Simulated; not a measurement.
# Na7Cl8, PBE: a self-consistent calculation at fixed positions

Program: an electronic-structure code (development build), plane waves with its own PAW datasets. The cell is a crystal's, with a point defect. It was generated, and needn't be a real material.

## Input

Lengths are in Å, energies in eV and positions fractional. Keys for the starting density, mixing and convergence are left out.

```yaml
crystal:
  lattice:
    - [0.0, 5.6671328, 5.6671328]
    - [5.6671328, 0.0, 5.6671328]
    - [5.6671328, 5.6671328, 0.0]
  atoms:
    - { symbol: Na, position: [0.0, 0.0, 0.5] }
    - { symbol: Na, position: [0.0, 0.5, 0.0] }
    - { symbol: Na, position: [0.0, 0.5, 0.5] }
    - { symbol: Na, position: [0.5, 0.0, 0.0] }
    - { symbol: Na, position: [0.5, 0.0, 0.5] }
    - { symbol: Na, position: [0.5, 0.5, 0.0] }
    - { symbol: Na, position: [0.5, 0.5, 0.5] }
    - { symbol: Cl, position: [0.25, 0.25, 0.25] }
    - { symbol: Cl, position: [0.25, 0.25, 0.75], spin: 0.1667 }
    - { symbol: Cl, position: [0.25, 0.75, 0.25], spin: 0.1667 }
    - { symbol: Cl, position: [0.25, 0.75, 0.75], spin: 0.1667 }
    - { symbol: Cl, position: [0.75, 0.25, 0.25], spin: 0.1667 }
    - { symbol: Cl, position: [0.75, 0.25, 0.75], spin: 0.1667 }
    - { symbol: Cl, position: [0.75, 0.75, 0.25], spin: 0.1667 }
    - { symbol: Cl, position: [0.75, 0.75, 0.75] }
kpoints:
  mp_grid: { grid: [3, 3, 3], shift: [0.0, 0.0, 0.0] }
magnetization:
  spin_polarized: true
scf:
  occupations: { method: gaussian, width: 0.0131 }
hamiltonian:
  pseudopotentials: { kind: paw }
  xc: pbe
basis:
  ecutwfc: 420
```

## Result

- Free energy: -19065.0960 eV per cell, -1271.0064 eV per atom (its zero depends on the PAW datasets)
- Energy extrapolated to zero smearing: -19065.0942 eV per cell
- Valence electrons: 119
- k-points at the start of the run: 4
- Spin: collinear
- Total spin moment of the cell: about 1.0 μB

Electrons near each atom are the smooth valence density's integral over a sphere (radii in Å: Na 1.40, Cl 1.28). The spheres may overlap, only waves up to 11 Å⁻¹ are summed, and the values aren't ionic charges. The spin moments are the program's own, from other spheres that don't overlap.

| Atom | Electrons | Spin moment, μB |
|---|---|---|
| Na 1 | 8.24 | 0.00 |
| Na 2 | 8.24 | 0.00 |
| Na 3 | 8.24 | 0.00 |
| Na 4 | 8.24 | 0.00 |
| Na 5 | 8.24 | 0.00 |
| Na 6 | 8.24 | 0.00 |
| Na 7 | 8.25 | 0.00 |
| Cl 8 | 6.23 | 0.03 |
| Cl 9 | 6.18 | 0.14 |
| Cl 10 | 6.18 | 0.14 |
| Cl 11 | 6.18 | 0.14 |
| Cl 12 | 6.18 | 0.14 |
| Cl 13 | 6.18 | 0.14 |
| Cl 14 | 6.18 | 0.14 |
| Cl 15 | 6.23 | 0.03 |

Long-wave Fourier components of the smooth valence density, as its integral over the cell times exp(-iG·r), in electrons:

| h k l | d, Å | Re | Im |
|---|---|---|---|
| 1 1 1 | 6.544 | -8.12 | 0.00 |
| 0 0 1 | 6.544 | -8.12 | 0.00 |
| 0 1 0 | 6.544 | -8.12 | 0.00 |
| 1 0 0 | 6.544 | -8.12 | 0.00 |
| 0 1 1 | 5.667 | -7.92 | 0.00 |
| 1 0 1 | 5.667 | -7.92 | 0.00 |
| 1 1 0 | 5.667 | -7.92 | 0.00 |
| 1 1 2 | 4.007 | -7.25 | 0.00 |
| 1 2 1 | 4.007 | -7.25 | 0.00 |
| 1 -1 0 | 4.007 | -7.25 | 0.00 |
| 2 1 1 | 4.007 | -7.25 | 0.00 |
| 0 1 -1 | 4.007 | -7.25 | 0.00 |
| 1 0 -1 | 4.007 | -7.25 | 0.00 |
| 0 1 2 | 3.417 | -6.93 | 0.00 |

This state isn't known to be the ground state.
